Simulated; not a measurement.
# N2Au2Ca7HSnGa, r2SCAN: a self-consistent calculation at fixed positions

Program: an electronic-structure code (development build), plane waves with its own PAW datasets. The cell is a stack of two films. It was generated, and needn't be a real material.

## Input

Lengths are in Å, energies in eV and positions fractional. Keys for the starting density, mixing and convergence are left out.

```yaml
crystal:
  lattice:
    - [5.029417, 0.021795, -0.091895]
    - [0.020497, 4.736757, 0.040204]
    - [-0.268601, 0.124949, 14.677683]
  atoms:
    - { symbol: "N", position: [0.035843, 0.073127, 0.262973] }
    - { symbol: "N", position: [0.012431, 0.074913, 0.614166] }
    - { symbol: Au, position: [0.501097, 0.575806, 0.090003] }
    - { symbol: Au, position: [0.535438, 0.578374, 0.42518] }
    - { symbol: Ca, position: [0.53854, 0.062981, 0.271694] }
    - { symbol: Ca, position: [0.558017, 0.094851, 0.617004] }
    - { symbol: Ca, position: [0.035689, 0.59404, 0.255204] }
    - { symbol: Ca, position: [0.010177, 0.578175, 0.608895] }
    - { symbol: Ca, position: [0.013953, 0.062262, 0.092524] }
    - { symbol: Ca, position: [0.000351, 0.086327, 0.431534] }
    - { symbol: H, position: [0.038308, 0.271169, 0.762177] }
    - { symbol: Sn, position: [0.512892, 0.275717, 0.938225] }
    - { symbol: Ga, position: [0.697224, 0.272932, 0.768787] }
    - { symbol: Ca, position: [0.0262, 0.794462, 0.853915] }
kpoints:
  mp_grid: { grid: [4, 4, 2], shift: [0.5, 0.5, 0.0] }
magnetization:
  spin_polarized: false
scf:
  occupations: { method: fermi_dirac }
  lower_state_search: "off"
hamiltonian:
  pseudopotentials: { kind: paw }
  xc: r2scan
basis:
  ecutwfc: 500
```

## Result

- Free energy: -49699.4197 eV per cell, -3549.9585 eV per atom (its zero depends on the PAW datasets)
- Energy extrapolated to zero smearing: -49699.3103 eV per cell
- Valence electrons: 146
- k-points at the start of the run: 16
- Spin: not polarised

Electrons near each atom are the smooth valence density's integral over a sphere (radii in Å: N 1.02, Au 1.40, Ca 1.40, H 0.66, Sn 1.40, Ga 1.40). The spheres may overlap, only waves up to 11 Å⁻¹ are summed, and the values aren't ionic charges.

| Atom | Electrons |
|---|---|
| N 1 | 4.77 |
| N 2 | 4.69 |
| Au 3 | 17.80 |
| Au 4 | 17.77 |
| Ca 5 | 8.43 |
| Ca 6 | 8.61 |
| Ca 7 | 8.55 |
| Ca 8 | 8.53 |
| Ca 9 | 8.35 |
| Ca 10 | 8.42 |
| H 11 | 0.63 |
| Sn 12 | 12.26 |
| Ga 13 | 12.15 |
| Ca 14 | 8.29 |

Long-wave Fourier components of the smooth valence density, as its integral over the cell times exp(-iG·r), in electrons:

| h k l | d, Å | Re | Im |
|---|---|---|---|
| 0 0 1 | 14.669 | -1.96 | -9.56 |
| 0 0 2 | 7.334 | 2.22 | -1.24 |
| 1 0 0 | 5.027 | -13.1 | 14.1 |
| 0 0 3 | 4.890 | 0.92 | -8.38 |
| 1 0 -1 | 4.810 | 0.52 | -9.13 |
| 0 1 0 | 4.736 | -7.19 | -11.3 |
| 1 0 1 | 4.703 | -20.5 | 1.68 |
| 0 1 1 | 4.530 | 11.6 | 0.28 |
| 0 1 -1 | 4.484 | -19.0 | -8.36 |
| 1 0 -2 | 4.219 | -13.8 | -0.02 |
| 1 0 2 | 4.077 | -20.2 | -11.8 |
| 0 1 2 | 4.010 | -8.83 | 4.81 |
| 0 1 -2 | 3.948 | -13.0 | 7.48 |
| 0 0 4 | 3.667 | -14.3 | -4.70 |

This state isn't known to be the ground state.
